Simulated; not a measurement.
# Se4Ga2Ag, PBE: a self-consistent calculation at fixed positions

Program: an electronic-structure code (development build), plane waves with its own PAW datasets. The cell is a known structure type with other elements put in, then strained and with its atoms displaced. It was generated, and needn't be a real material.

## Input

Lengths are in Å, energies in eV and positions fractional. Keys for the starting density, mixing and convergence are left out.

```yaml
crystal:
  lattice:
    - [0.007889, 5.770134, -0.033833]
    - [5.661323, 0.007889, 0.018513]
    - [2.817312, 2.920618, -5.114373]
  atoms:
    - { symbol: Se, position: [0.409891, 0.374355, 0.732193] }
    - { symbol: Se, position: [0.606223, 0.12281, 0.257116] }
    - { symbol: Se, position: [0.879375, 0.90372, 0.717611] }
    - { symbol: Se, position: [0.122963, 0.602465, 0.257338] }
    - { symbol: Ga, position: [0.738974, 0.249477, 0.502049] }
    - { symbol: Ga, position: [0.470359, 0.460625, 0.024705] }
    - { symbol: Ag, position: [0.024117, 0.01748, 0.963288] }
kpoints:
  mp_grid: { grid: [4, 4, 4], shift: [0.5, 0.5, 0.0] }
magnetization:
  spin_polarized: false
scf:
  occupations: { method: gaussian, width: 0.0843 }
  lower_state_search: "off"
hamiltonian:
  pseudopotentials: { kind: paw }
  xc: pbe
basis:
  ecutwfc: 420
```

## Result

- Free energy: -37034.2930 eV per cell, -5290.6133 eV per atom (its zero depends on the PAW datasets)
- Energy extrapolated to zero smearing: -37034.2790 eV per cell
- Valence electrons: 109
- k-points at the start of the run: 32
- Spin: not polarised

Electrons near each atom are the smooth valence density's integral over a sphere (radii in Å: Se 1.40, Ga 1.40, Ag 1.40). The spheres may overlap, only waves up to 11 Å⁻¹ are summed, and the values aren't ionic charges.

| Atom | Electrons |
|---|---|
| Se 1 | 15.37 |
| Se 2 | 15.14 |
| Se 3 | 15.12 |
| Se 4 | 15.13 |
| Ga 5 | 12.62 |
| Ga 6 | 12.32 |
| Ag 7 | 18.28 |

Long-wave Fourier components of the smooth valence density, as its integral over the cell times exp(-iG·r), in electrons:

| h k l | d, Å | Re | Im |
|---|---|---|---|
| 0 0 1 | 5.106 | 10.1 | 1.83 |
| 1 0 1 | 5.050 | 1.98 | -11.9 |
| 1 0 0 | 4.998 | 1.80 | 7.49 |
| 0 1 0 | 4.965 | 5.84 | -18.7 |
| 0 1 1 | 4.937 | 4.69 | 14.1 |
| 1 1 1 | 4.047 | 14.4 | 5.61 |
| 1 -1 0 | 4.035 | 14.5 | -2.49 |
| 1 -1 1 | 3.187 | 29.9 | 45.2 |
| 1 1 2 | 3.177 | 35.0 | -40.7 |
| 1 1 0 | 3.166 | 31.9 | 45.5 |
| 1 -1 -1 | 3.146 | 27.5 | -46.0 |
| 1 0 2 | 2.948 | 6.85 | 12.3 |
| 0 1 -1 | 2.926 | 1.89 | -1.19 |
| 1 0 -1 | 2.917 | 5.65 | -16.5 |

This state isn't known to be the ground state.
